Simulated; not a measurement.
# Ge2Cr2O8, r2SCAN: a self-consistent calculation at fixed positions

Program: an electronic-structure code (development build), plane waves with its own PAW datasets. The cell is a known structure type with other elements put in, at an estimated volume. It was generated, and needn't be a real material.

## Input

Lengths are in Å, energies in eV and positions fractional. Keys for the starting density, mixing and convergence are left out.

```yaml
crystal:
  lattice:
    - [-3.27579872, 3.27579872, 2.96243267]
    - [3.27579872, -3.27579872, 2.96243267]
    - [3.27579872, 3.27579872, -2.96243267]
  atoms:
    - { symbol: Ge, position: [0.375, 0.625, 0.75] }
    - { symbol: Ge, position: [0.625, 0.375, 0.25] }
    - { symbol: Cr, position: [0.875, 0.125, 0.75] }
    - { symbol: Cr, position: [0.125, 0.875, 0.25] }
    - { symbol: O, position: [0.2619, 0.1959, 0.066] }
    - { symbol: O, position: [0.1959, 0.6299, 0.934] }
    - { symbol: O, position: [0.6299, 0.1959, 0.434] }
    - { symbol: O, position: [0.1959, 0.2619, 0.566] }
    - { symbol: O, position: [0.7381, 0.8041, 0.934] }
    - { symbol: O, position: [0.8041, 0.7381, 0.434] }
    - { symbol: O, position: [0.3701, 0.8041, 0.566] }
    - { symbol: O, position: [0.8041, 0.3701, 0.066] }
kpoints:
  mp_grid: { grid: [4, 4, 4], shift: [0.0, 0.0, 0.0] }
magnetization:
  spin_polarized: false
scf:
  occupations: { method: fermi_dirac }
  lower_state_search: "off"
hamiltonian:
  pseudopotentials: { kind: paw }
  xc: r2scan
basis:
  ecutwfc: 500
```

## Result

- Free energy: -19910.9056 eV per cell, -1659.2421 eV per atom (its zero depends on the PAW datasets)
- Energy extrapolated to zero smearing: -19910.6929 eV per cell
- Valence electrons: 104
- k-points at the start of the run: 13
- Spin: not polarised

Electrons near each atom are the smooth valence density's integral over a sphere (radii in Å: Ge 1.40, Cr 1.40, O 0.95). The spheres may overlap, only waves up to 11 Å⁻¹ are summed, and the values aren't ionic charges.

| Atom | Electrons |
|---|---|
| Ge 1 | 17.26 |
| Ge 2 | 17.26 |
| Cr 3 | 13.07 |
| Cr 4 | 13.07 |
| O 5 | 5.86 |
| O 6 | 5.86 |
| O 7 | 5.86 |
| O 8 | 5.86 |
| O 9 | 5.86 |
| O 10 | 5.86 |
| O 11 | 5.86 |
| O 12 | 5.86 |

Long-wave Fourier components of the smooth valence density, as its integral over the cell times exp(-iG·r), in electrons:

| h k l | d, Å | Re | Im |
|---|---|---|---|
| 1 0 0 | 4.394 | -1.18 | 0.00 |
| 0 1 0 | 4.394 | -1.18 | 0.00 |
| 0 1 -1 | 4.394 | 1.18 | 0.00 |
| 1 0 -1 | 4.394 | -1.18 | 0.00 |
| 1 -1 1 | 3.276 | -45.0 | 0.00 |
| 1 -1 -1 | 3.276 | 45.0 | 0.00 |
| 0 1 1 | 2.626 | -10.6 | 0.00 |
| 0 1 -2 | 2.626 | 10.6 | 0.00 |
| 1 0 1 | 2.626 | 10.6 | 0.00 |
| 1 0 -2 | 2.626 | 10.6 | 0.00 |
| 1 -2 0 | 2.626 | 10.6 | 0.00 |
| 1 -2 1 | 2.626 | 10.6 | 0.00 |
| 2 -1 0 | 2.626 | 10.6 | 0.00 |
| 2 -1 -1 | 2.626 | -10.6 | 0.00 |

This state isn't known to be the ground state.
